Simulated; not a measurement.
# Na4Hg2Si2O8, a composed functional: a self-consistent calculation at fixed positions

Program: an electronic-structure code (development build), plane waves with its own PAW datasets. The cell is a known structure type with other elements put in, then strained and with its atoms displaced. It was generated, and needn't be a real material.

## Input

Lengths are in Å, energies in eV and positions fractional. Keys for the starting density, mixing and convergence are left out.

```yaml
crystal:
  lattice:
    - [7.087896, -0.0007, -0.005565]
    - [-0.000543, 5.531177, 0.002619]
    - [-0.013393, 0.002523, 5.313401]
  atoms:
    - { symbol: Na, position: [0.745103, 0.670059, 0.026665] }
    - { symbol: Na, position: [0.240582, 0.27382, 0.490746] }
    - { symbol: Na, position: [0.474564, 0.155243, 0.97241] }
    - { symbol: Na, position: [0.014001, 0.842162, 0.486037] }
    - { symbol: Hg, position: [0.961994, 0.202223, 0.996193] }
    - { symbol: Hg, position: [0.501287, 0.816977, 0.486007] }
    - { symbol: Si, position: [0.242593, 0.683884, 0.985536] }
    - { symbol: Si, position: [0.745746, 0.317502, 0.499242] }
    - { symbol: O, position: [0.732374, 0.595957, 0.476552] }
    - { symbol: O, position: [0.207158, 0.401794, 0.930426] }
    - { symbol: O, position: [0.555644, 0.170126, 0.424537] }
    - { symbol: O, position: [0.04514, 0.84254, 0.918354] }
    - { symbol: O, position: [0.911483, 0.221092, 0.34308] }
    - { symbol: O, position: [0.425641, 0.773074, 0.867148] }
    - { symbol: O, position: [0.29728, 0.690372, 0.315524] }
    - { symbol: O, position: [0.793863, 0.298136, 0.795332] }
kpoints:
  mp_grid: { grid: [3, 3, 4], shift: [0.0, 0.5, 0.5] }
magnetization:
  spin_polarized: false
scf:
  occupations: { method: fermi_dirac, width: 0.0291 }
  lower_state_search: "off"
hamiltonian:
  pseudopotentials: { kind: paw }
  xc: { exchange: { pbe: 0.21, rpbe: 0.79 }, correlation: pbesol }
basis:
  ecutwfc: 420
```

## Result

- Free energy: -39485.5076 eV per cell, -2467.8442 eV per atom (its zero depends on the PAW datasets)
- Energy extrapolated to zero smearing: -39485.5076 eV per cell
- Valence electrons: 132
- k-points at the start of the run: 18
- Spin: not polarised

Electrons near each atom are the smooth valence density's integral over a sphere (radii in Å: Na 1.40, Hg 1.40, Si 1.40, O 0.95). The spheres may overlap, only waves up to 11 Å⁻¹ are summed, and the values aren't ionic charges.

| Atom | Electrons |
|---|---|
| Na 1 | 8.32 |
| Na 2 | 8.30 |
| Na 3 | 8.39 |
| Na 4 | 8.40 |
| Hg 5 | 19.97 |
| Hg 6 | 19.36 |
| Si 7 | 7.11 |
| Si 8 | 8.31 |
| O 9 | 5.94 |
| O 10 | 5.88 |
| O 11 | 5.88 |
| O 12 | 5.81 |
| O 13 | 6.04 |
| O 14 | 5.95 |
| O 15 | 5.87 |
| O 16 | 6.19 |

Long-wave Fourier components of the smooth valence density, as its integral over the cell times exp(-iG·r), in electrons:

| h k l | d, Å | Re | Im |
|---|---|---|---|
| 1 0 0 | 7.088 | 0.52 | 3.40 |
| 0 1 0 | 5.531 | 8.28 | -1.87 |
| 0 0 1 | 5.313 | -0.71 | -0.47 |
| 1 -1 0 | 4.361 | -6.27 | 19.4 |
| 1 1 0 | 4.360 | 2.35 | -23.4 |
| 1 0 -1 | 4.258 | 21.3 | 0.55 |
| 1 0 1 | 4.245 | 21.5 | 2.29 |
| 0 1 1 | 3.834 | -0.71 | -18.2 |
| 0 1 -1 | 3.830 | -5.15 | -17.5 |
| 2 0 0 | 3.544 | 19.1 | 10.2 |
| 1 -1 -1 | 3.376 | -1.44 | 4.04 |
| 1 1 -1 | 3.373 | 5.50 | 0.89 |
| 1 1 1 | 3.369 | 6.01 | 0.36 |
| 1 -1 1 | 3.366 | 4.51 | 2.09 |

This state isn't known to be the ground state.
